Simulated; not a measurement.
# O12Cd2V4, PBE +U: a self-consistent calculation at fixed positions

Program: an electronic-structure code (development build), plane waves with its own PAW datasets. The cell is a known structure type with other elements put in, at an estimated volume. It was generated, and needn't be a real material.

## Input

Lengths are in Å, energies in eV and positions fractional. Keys for the starting density, mixing and convergence are left out.

```yaml
crystal:
  lattice:
    - [4.8263015, 1.841327, 0.0]
    - [7.3483021, -1.84132599, -6.38611204]
    - [2.5220006, 3.68265299, -6.38611204]
  atoms:
    - { symbol: O, position: [0.1095, 0.8305, 0.8855] }
    - { symbol: O, position: [0.6095, 0.3305, 0.3855] }
    - { symbol: O, position: [0.4155, 0.6445, 0.6395] }
    - { symbol: O, position: [0.9155, 0.1445, 0.1395] }
    - { symbol: O, position: [0.3275, 0.0565, 0.3755] }
    - { symbol: O, position: [0.8275, 0.5565, 0.8755] }
    - { symbol: O, position: [0.1835, 0.4325, 0.1355] }
    - { symbol: O, position: [0.6835, 0.9325, 0.6355] }
    - { symbol: O, position: [0.058, 0.246, 0.645] }
    - { symbol: O, position: [0.558, 0.746, 0.145] }
    - { symbol: O, position: [0.493, 0.203, 0.906] }
    - { symbol: O, position: [0.993, 0.703, 0.406] }
    - { symbol: Cd, position: [0.0, 0.0, 0.0] }
    - { symbol: Cd, position: [0.5, 0.5, 0.5] }
    - { symbol: V, position: [0.3955, 0.2225, 0.4305] }
    - { symbol: V, position: [0.8955, 0.7225, 0.9305] }
    - { symbol: V, position: [0.1215, 0.2605, 0.0865] }
    - { symbol: V, position: [0.6215, 0.7605, 0.5865] }
kpoints:
  mp_grid: { grid: [5, 3, 3], shift: [0.5, 0.0, 0.5] }
magnetization:
  spin_polarized: true
scf:
  occupations: { method: methfessel_paxton, width: 0.0426 }
hamiltonian:
  pseudopotentials: { kind: paw }
  xc: pbe
  hubbard: { projectors: atomic, sites: [{ species: V, l: d, u_eff: 2.62 }] }
basis:
  ecutwfc: 420
```

## Result

- Free energy: -34960.4915 eV per cell, -1942.2495 eV per atom (its zero depends on the PAW datasets)
- Energy extrapolated to zero smearing: -34960.4915 eV per cell
- Valence electrons: 164
- k-points at the start of the run: 23
- Spin: collinear, with every site's spin moment under 0.01 μB

Electrons near each atom are the smooth valence density's integral over a sphere (radii in Å: O 0.95, Cd 1.40, V 1.40). The spheres may overlap, only waves up to 11 Å⁻¹ are summed, and the values aren't ionic charges.

| Atom | Electrons |
|---|---|
| O 1 | 5.65 |
| O 2 | 5.65 |
| O 3 | 5.65 |
| O 4 | 5.65 |
| O 5 | 5.67 |
| O 6 | 5.67 |
| O 7 | 5.67 |
| O 8 | 5.67 |
| O 9 | 5.63 |
| O 10 | 5.63 |
| O 11 | 5.63 |
| O 12 | 5.63 |
| Cd 13 | 18.91 |
| Cd 14 | 18.91 |
| V 15 | 13.35 |
| V 16 | 13.35 |
| V 17 | 13.35 |
| V 18 | 13.35 |

Long-wave Fourier components of the smooth valence density, as its integral over the cell times exp(-iG·r), in electrons:

| h k l | d, Å | Re | Im |
|---|---|---|---|
| 0 1 1 | 6.386 | 2.07 | 0.00 |
| 1 2 1 | 4.540 | 31.2 | 0.00 |
| 1 1 0 | 4.489 | -0.27 | 0.00 |
| 1 0 1 | 3.407 | 42.7 | -0.35 |
| 0 1 -1 | 3.407 | 42.7 | 0.35 |
| 1 3 2 | 3.220 | 61.5 | 0.00 |
| 1 1 2 | 3.197 | -15.7 | 9.39 |
| 0 2 0 | 3.197 | -15.7 | -9.39 |
| 0 2 2 | 3.193 | 15.0 | 0.00 |
| 1 0 -1 | 3.166 | 65.3 | 0.00 |
| 1 -1 0 | 2.846 | 43.1 | -2.21 |
| 0 0 2 | 2.846 | 43.1 | -2.21 |
| 0 3 1 | 2.511 | 4.03 | -5.19 |
| 1 2 3 | 2.511 | 4.03 | 5.19 |

This state isn't known to be the ground state.
